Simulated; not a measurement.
# Ni2LiSn, PBE: a self-consistent calculation at fixed positions

Program: an electronic-structure code (development build), plane waves with its own PAW datasets. The cell is disordered. It was generated, and needn't be a real material.

## Input

Lengths are in Å, energies in eV and positions fractional. Keys for the starting density, mixing and convergence are left out.

```yaml
crystal:
  lattice:
    - [3.397632, -0.760984, 0.237214]
    - [-0.211589, 4.417957, 0.256473]
    - [0.326058, 0.247426, 3.923533]
  atoms:
    - { symbol: Ni, position: [0.9635, 0.895837, 0.579971] }
    - { symbol: Ni, position: [0.44294, 0.400283, 0.75427] }
    - { symbol: Li, position: [0.554938, 0.951421, 0.105678] }
    - { symbol: Sn, position: [0.006334, 0.435399, 0.285608] }
kpoints:
  mp_grid: { grid: [5, 4, 5], shift: [0.5, 0.0, 0.5] }
magnetization:
  spin_polarized: false
scf:
  occupations: { method: fermi_dirac }
  lower_state_search: "off"
hamiltonian:
  pseudopotentials: { kind: paw }
  xc: pbe
basis:
  ecutwfc: 420
```

## Result

- Free energy: -17907.8450 eV per cell, -4476.9612 eV per atom (its zero depends on the PAW datasets)
- Energy extrapolated to zero smearing: -17907.8047 eV per cell
- Valence electrons: 53
- k-points at the start of the run: 51
- Spin: not polarised

Electrons near each atom are the smooth valence density's integral over a sphere (radii in Å: Ni 1.38, Li 1.40, Sn 1.40). The spheres may overlap, only waves up to 11 Å⁻¹ are summed, and the values aren't ionic charges.

| Atom | Electrons |
|---|---|
| Ni 1 | 17.60 |
| Ni 2 | 17.72 |
| Li 3 | 3.14 |
| Sn 4 | 12.56 |

Long-wave Fourier components of the smooth valence density, as its integral over the cell times exp(-iG·r), in electrons:

| h k l | d, Å | Re | Im |
|---|---|---|---|
| 0 1 0 | 4.224 | -7.58 | -3.03 |
| 0 0 1 | 3.860 | -13.3 | 11.4 |
| 1 0 0 | 3.320 | 7.49 | -1.45 |
| 0 1 1 | 3.104 | -5.60 | -6.02 |
| 1 -1 0 | 3.059 | 16.8 | -4.57 |
| 1 0 1 | 2.762 | -11.2 | -14.7 |
| 0 1 -1 | 2.649 | -7.66 | -5.94 |
| 1 -1 1 | 2.450 | -0.07 | 28.2 |
| 1 -1 -1 | 2.348 | -17.6 | -18.5 |
| 1 0 -1 | 2.327 | -15.8 | 8.72 |
| 1 1 0 | 2.314 | 6.43 | 16.6 |
| 1 1 1 | 2.194 | -21.6 | 9.08 |
| 0 2 0 | 2.112 | 11.3 | 25.9 |
| 1 -2 0 | 2.063 | 1.01 | -3.94 |

This state isn't known to be the ground state.
